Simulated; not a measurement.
# Sr4Cu2O4Cl4, PBE: a self-consistent calculation at fixed positions

Program: an electronic-structure code (development build), plane waves with its own PAW datasets. The cell matches entry 2002194 of the Crystallography Open Database, at 1.036 times its volume per atom.

## Input

Lengths are in Å, energies in eV and positions fractional. Keys for the starting density, mixing and convergence are left out.

```yaml
crystal:
  lattice:
    - [0.0, 4.02169672, 0.0]
    - [2.01084836, -2.01084836, 7.90073702]
    - [-4.02169672, 0.0, 15.80147405]
  atoms:
    - { symbol: Sr, position: [0.1961, 0.3922, 0.1961] }
    - { symbol: Sr, position: [0.6961, 0.3922, 0.6961] }
    - { symbol: Sr, position: [0.3039, 0.6078, 0.3039] }
    - { symbol: Sr, position: [0.8039, 0.6078, 0.8039] }
    - { symbol: Cu, position: [0.0, 0.0, 0.0] }
    - { symbol: Cu, position: [0.5, 0.0, 0.5] }
    - { symbol: O, position: [0.0, 0.0, 0.5] }
    - { symbol: O, position: [0.5, 0.0, 0.0] }
    - { symbol: O, position: [0.25, 0.5, 0.75] }
    - { symbol: O, position: [0.75, 0.5, 0.25] }
    - { symbol: Cl, position: [0.0916, 0.1832, 0.0916] }
    - { symbol: Cl, position: [0.5916, 0.1832, 0.5916] }
    - { symbol: Cl, position: [0.4084, 0.8168, 0.4084] }
    - { symbol: Cl, position: [0.9084, 0.8168, 0.9084] }
kpoints:
  mp_grid: { grid: [5, 5, 3], shift: [0.0, 0.5, 0.0] }
magnetization:
  spin_polarized: true
scf:
  occupations: { method: fermi_dirac, width: 0.0208 }
hamiltonian:
  pseudopotentials: { kind: paw }
  xc: pbe
basis:
  ecutwfc: 420
```

## Result

- Free energy: -34034.1136 eV per cell, -2431.0081 eV per atom (its zero depends on the PAW datasets)
- Energy extrapolated to zero smearing: -34034.1122 eV per cell
- Valence electrons: 130
- k-points at the start of the run: 24
- Spin: collinear, with every site's spin moment under 0.01 μB

Electrons near each atom are the smooth valence density's integral over a sphere (radii in Å: Sr 1.40, Cu 1.40, O 0.95, Cl 1.28). The spheres may overlap, only waves up to 11 Å⁻¹ are summed, and the values aren't ionic charges.

| Atom | Electrons |
|---|---|
| Sr 1 | 8.03 |
| Sr 2 | 8.03 |
| Sr 3 | 8.03 |
| Sr 4 | 8.03 |
| Cu 5 | 18.80 |
| Cu 6 | 18.80 |
| O 7 | 5.64 |
| O 8 | 5.64 |
| O 9 | 5.64 |
| O 10 | 5.64 |
| Cl 11 | 6.25 |
| Cl 12 | 6.25 |
| Cl 13 | 6.25 |
| Cl 14 | 6.25 |

Long-wave Fourier components of the smooth valence density, as its integral over the cell times exp(-iG·r), in electrons:

| h k l | d, Å | Re | Im |
|---|---|---|---|
| 0 1 2 | 7.901 | 50.0 | 0.00 |
| 0 2 4 | 3.950 | 28.7 | 0.00 |
| 0 0 2 | 3.897 | 20.8 | 0.00 |
| 1 0 1 | 3.897 | 20.8 | 0.00 |
| 1 -1 -1 | 3.897 | 20.8 | 0.00 |
| 0 1 0 | 3.897 | 20.8 | 0.00 |
| 0 1 4 | 3.196 | 23.8 | 0.00 |
| 1 1 3 | 3.196 | 23.8 | 0.00 |
| 1 -2 -3 | 3.196 | 23.8 | 0.00 |
| 0 2 2 | 3.196 | 23.8 | 0.00 |
| 1 0 -1 | 2.844 | 41.3 | 0.00 |
| 1 -1 1 | 2.844 | 41.3 | 0.00 |
| 1 0 3 | 2.676 | 6.38 | 0.00 |
| 1 -1 -3 | 2.676 | 6.38 | 0.00 |

This state isn't known to be the ground state.
